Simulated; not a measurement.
# As2H6, PBE: a self-consistent calculation at fixed positions

Program: an electronic-structure code (development build), plane waves with its own PAW datasets. The cell is a known structure type with other elements put in, then strained and with its atoms displaced. It was generated, and needn't be a real material.

## Input

Lengths are in Å, energies in eV and positions fractional. Keys for the starting density, mixing and convergence are left out.

```yaml
crystal:
  lattice:
    - [2.388093, 4.140753, 0.096034]
    - [-2.297359, 4.088367, -0.012914]
    - [0.066259, -2.700532, 3.875482]
  atoms:
    - { symbol: As, position: [0.011372, 0.020468, 0.016005] }
    - { symbol: As, position: [0.509192, 0.53925, 0.519095] }
    - { symbol: H, position: [0.887974, 0.600616, 0.76904] }
    - { symbol: H, position: [0.217036, 0.915587, 0.715807] }
    - { symbol: H, position: [0.623854, 0.26488, 0.768972] }
    - { symbol: H, position: [0.099287, 0.387876, 0.230527] }
    - { symbol: H, position: [0.749914, 0.086129, 0.234819] }
    - { symbol: H, position: [0.389788, 0.743832, 0.247466] }
kpoints:
  mp_grid: { grid: [5, 5, 5], shift: [0.0, 0.0, 0.5] }
magnetization:
  spin_polarized: false
scf:
  occupations: { method: fermi_dirac }
  lower_state_search: "off"
hamiltonian:
  pseudopotentials: { kind: paw }
  xc: pbe
basis:
  ecutwfc: 420
```

## Result

- Free energy: -9803.5649 eV per cell, -1225.4456 eV per atom (its zero depends on the PAW datasets)
- Energy extrapolated to zero smearing: -9803.5490 eV per cell
- Valence electrons: 36
- k-points at the start of the run: 63
- Spin: not polarised

Electrons near each atom are the smooth valence density's integral over a sphere (radii in Å: As 1.40, H 0.66). The spheres may overlap, only waves up to 11 Å⁻¹ are summed, and the values aren't ionic charges.

| Atom | Electrons |
|---|---|
| As 1 | 14.25 |
| As 2 | 14.23 |
| H 3 | 0.65 |
| H 4 | 0.67 |
| H 5 | 0.63 |
| H 6 | 0.66 |
| H 7 | 0.63 |
| H 8 | 0.67 |

Long-wave Fourier components of the smooth valence density, as its integral over the cell times exp(-iG·r), in electrons:

| h k l | d, Å | Re | Im |
|---|---|---|---|
| 1 0 0 | 3.939 | 0.20 | -0.01 |
| 0 0 1 | 3.899 | 0.22 | 0.21 |
| 1 1 -1 | 3.856 | -0.17 | 1.00 |
| 0 1 0 | 3.775 | 0.27 | 1.24 |
| 1 1 0 | 3.397 | 21.3 | -5.45 |
| 0 1 -1 | 3.369 | 21.3 | -1.79 |
| 1 0 -1 | 3.282 | 21.6 | 1.09 |
| 1 0 1 | 2.443 | 16.6 | -2.64 |
| 2 1 -1 | 2.388 | 15.0 | -3.58 |
| 1 1 -2 | 2.361 | 16.6 | -0.35 |
| 1 2 -1 | 2.344 | 13.9 | -5.31 |
| 1 -1 0 | 2.340 | 15.1 | 1.97 |
| 0 1 1 | 2.333 | 15.5 | -5.03 |
| 2 1 0 | 2.076 | -2.07 | 0.46 |

This state isn't known to be the ground state.
